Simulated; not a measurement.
# Zn10Y2, r2SCAN: a self-consistent calculation at fixed positions

Program: an electronic-structure code (development build), plane waves with its own PAW datasets. The cell is a crystal's, with a point defect. It was generated, and needn't be a real material.

## Input

Lengths are in Å, energies in eV and positions fractional. Keys for the starting density, mixing and convergence are left out.

```yaml
crystal:
  lattice:
    - [2.512724, 4.420569, -0.006098]
    - [-2.544365, 4.432886, 4.322351]
    - [2.547831, -4.446789, 4.338649]
  atoms:
    - { symbol: Zn, position: [0.527685, 0.474979, 0.017407] }
    - { symbol: Zn, position: [0.541598, 0.00438, 0.516013] }
    - { symbol: Zn, position: [0.492084, 0.24989, 0.249629] }
    - { symbol: Zn, position: [0.517586, 0.77578, 0.759615] }
    - { symbol: Zn, position: [0.029322, 0.490552, 0.002924] }
    - { symbol: "Y", position: [0.011984, 0.02579, 0.518145] }
    - { symbol: Zn, position: [0.341916, 0.642891, 0.329368] }
    - { symbol: Zn, position: [0.369207, 0.172181, 0.83564] }
    - { symbol: Zn, position: [0.67947, 0.828469, 0.211368] }
    - { symbol: Zn, position: [0.613709, 0.330219, 0.641337] }
    - { symbol: Zn, position: [0.979635, 0.995183, 0.023066] }
    - { symbol: "Y", position: [0.025038, 0.495924, 0.502879] }
kpoints:
  mp_grid: { grid: [4, 3, 3], shift: [0.0, 0.0, 0.0] }
magnetization:
  spin_polarized: false
scf:
  occupations: { method: cold, width: 0.0319 }
  lower_state_search: "off"
hamiltonian:
  pseudopotentials: { kind: paw }
  xc: r2scan
basis:
  ecutwfc: 500
```

## Result

- Free energy: -40972.8481 eV per cell, -3414.4040 eV per atom (its zero depends on the PAW datasets)
- Energy extrapolated to zero smearing: -40972.8481 eV per cell
- Valence electrons: 142
- k-points at the start of the run: 19
- Spin: not polarised

Electrons near each atom are the smooth valence density's integral over a sphere (radii in Å: Zn 1.40, Y 1.40). The spheres may overlap, only waves up to 11 Å⁻¹ are summed, and the values aren't ionic charges.

| Atom | Electrons |
|---|---|
| Zn 1 | 11.51 |
| Zn 2 | 11.87 |
| Zn 3 | 11.74 |
| Zn 4 | 11.46 |
| Zn 5 | 11.47 |
| Y 6 | 9.51 |
| Zn 7 | 11.52 |
| Zn 8 | 11.66 |
| Zn 9 | 11.45 |
| Zn 10 | 11.71 |
| Zn 11 | 10.99 |
| Y 12 | 9.01 |

Long-wave Fourier components of the smooth valence density, as its integral over the cell times exp(-iG·r), in electrons:

| h k l | d, Å | Re | Im |
|---|---|---|---|
| 0 0 1 | 6.185 | 0.52 | -3.03 |
| 0 1 0 | 6.171 | 0.11 | -5.15 |
| 1 1 -1 | 4.430 | -15.0 | 3.64 |
| 0 1 -1 | 4.407 | -20.2 | -4.59 |
| 1 0 -1 | 4.389 | 5.68 | 1.86 |
| 1 1 0 | 4.380 | -3.22 | 12.6 |
| 1 0 0 | 4.379 | -28.9 | 2.49 |
| 0 1 1 | 4.330 | -0.23 | 4.03 |
| 1 1 -2 | 3.130 | 5.84 | 9.00 |
| 1 2 -1 | 3.123 | 6.49 | -0.90 |
| 1 0 -2 | 3.102 | 16.4 | 2.92 |
| 0 0 2 | 3.092 | 9.05 | -4.41 |
| 1 2 0 | 3.092 | 13.4 | -4.65 |
| 1 0 1 | 3.091 | 9.09 | -4.34 |

This state isn't known to be the ground state.
